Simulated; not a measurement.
# B2Sn6Ga5, a composed functional: a self-consistent calculation at fixed positions

Program: an electronic-structure code (development build), plane waves with its own PAW datasets. The cell is a crystal's, with a point defect. It was generated, and needn't be a real material.

## Input

Lengths are in Å, energies in eV and positions fractional. Keys for the starting density, mixing and convergence are left out.

```yaml
crystal:
  lattice:
    - [3.749463, 6.195398, 0.050372]
    - [-3.299796, 5.935782, 0.092947]
    - [-0.036237, 0.070427, 5.57108]
  atoms:
    - { symbol: B, position: [0.993672, 0.999667, 0.479266] }
    - { symbol: Sn, position: [0.997096, 0.598186, 0.969838] }
    - { symbol: Sn, position: [0.656729, 0.311791, 0.988965] }
    - { symbol: Sn, position: [0.412645, 0.988458, 0.052995] }
    - { symbol: B, position: [0.001653, 0.007498, 0.979101] }
    - { symbol: Sn, position: [0.325842, 0.331833, 0.478923] }
    - { symbol: Sn, position: [0.654174, 0.661607, 0.448705] }
    - { symbol: Ga, position: [0.25038, 0.749442, 0.269329] }
    - { symbol: Ga, position: [0.802752, 0.929632, 0.814128] }
    - { symbol: Ga, position: [0.015913, 0.267513, 0.261344] }
    - { symbol: Sn, position: [0.285618, 0.742884, 0.719821] }
    - { symbol: Ga, position: [0.732594, 0.000935, 0.275039] }
    - { symbol: Ga, position: [0.053335, 0.21376, 0.713076] }
kpoints:
  mp_grid: { grid: [3, 3, 3], shift: [0.0, 0.5, 0.5] }
magnetization:
  spin_polarized: false
scf:
  occupations: { method: methfessel_paxton, width: 0.0512 }
  lower_state_search: "off"
hamiltonian:
  pseudopotentials: { kind: paw }
  xc: { exchange: { rpw86: 0.85, pbe: 0.15 }, correlation: pbe }
basis:
  ecutwfc: 420
```

## Result

- Free energy: -55745.0761 eV per cell, -4288.0828 eV per atom (its zero depends on the PAW datasets)
- Energy extrapolated to zero smearing: -55745.0756 eV per cell
- Valence electrons: 155
- k-points at the start of the run: 14
- Spin: not polarised

Electrons near each atom are the smooth valence density's integral over a sphere (radii in Å: B 1.15, Sn 1.40, Ga 1.40). The spheres may overlap, only waves up to 11 Å⁻¹ are summed, and the values aren't ionic charges.

| Atom | Electrons |
|---|---|
| B 1 | 2.83 |
| Sn 2 | 12.59 |
| Sn 3 | 12.49 |
| Sn 4 | 12.39 |
| B 5 | 2.94 |
| Sn 6 | 12.27 |
| Sn 7 | 12.29 |
| Ga 8 | 12.37 |
| Ga 9 | 12.87 |
| Ga 10 | 12.32 |
| Sn 11 | 12.54 |
| Ga 12 | 12.39 |
| Ga 13 | 12.39 |

Long-wave Fourier components of the smooth valence density, as its integral over the cell times exp(-iG·r), in electrons:

| h k l | d, Å | Re | Im |
|---|---|---|---|
| 1 0 0 | 6.287 | 10.4 | -2.46 |
| 1 1 0 | 6.052 | 3.04 | -0.75 |
| 0 1 0 | 5.895 | 13.4 | 1.86 |
| 0 0 1 | 5.569 | 7.15 | -7.01 |
| 1 0 1 | 4.170 | 7.18 | 19.0 |
| 1 0 -1 | 4.168 | 3.29 | 2.67 |
| 1 1 1 | 4.151 | -2.31 | 12.5 |
| 0 1 1 | 4.098 | 6.47 | -2.09 |
| 1 1 -1 | 4.048 | 2.76 | 3.84 |
| 0 1 -1 | 4.001 | 12.0 | 0.61 |
| 2 1 0 | 3.617 | -19.2 | -13.8 |
| 1 -1 0 | 3.517 | -6.74 | 21.1 |
| 1 2 0 | 3.393 | -8.01 | 17.2 |
| 2 0 0 | 3.144 | -12.8 | -1.09 |

This state isn't known to be the ground state.
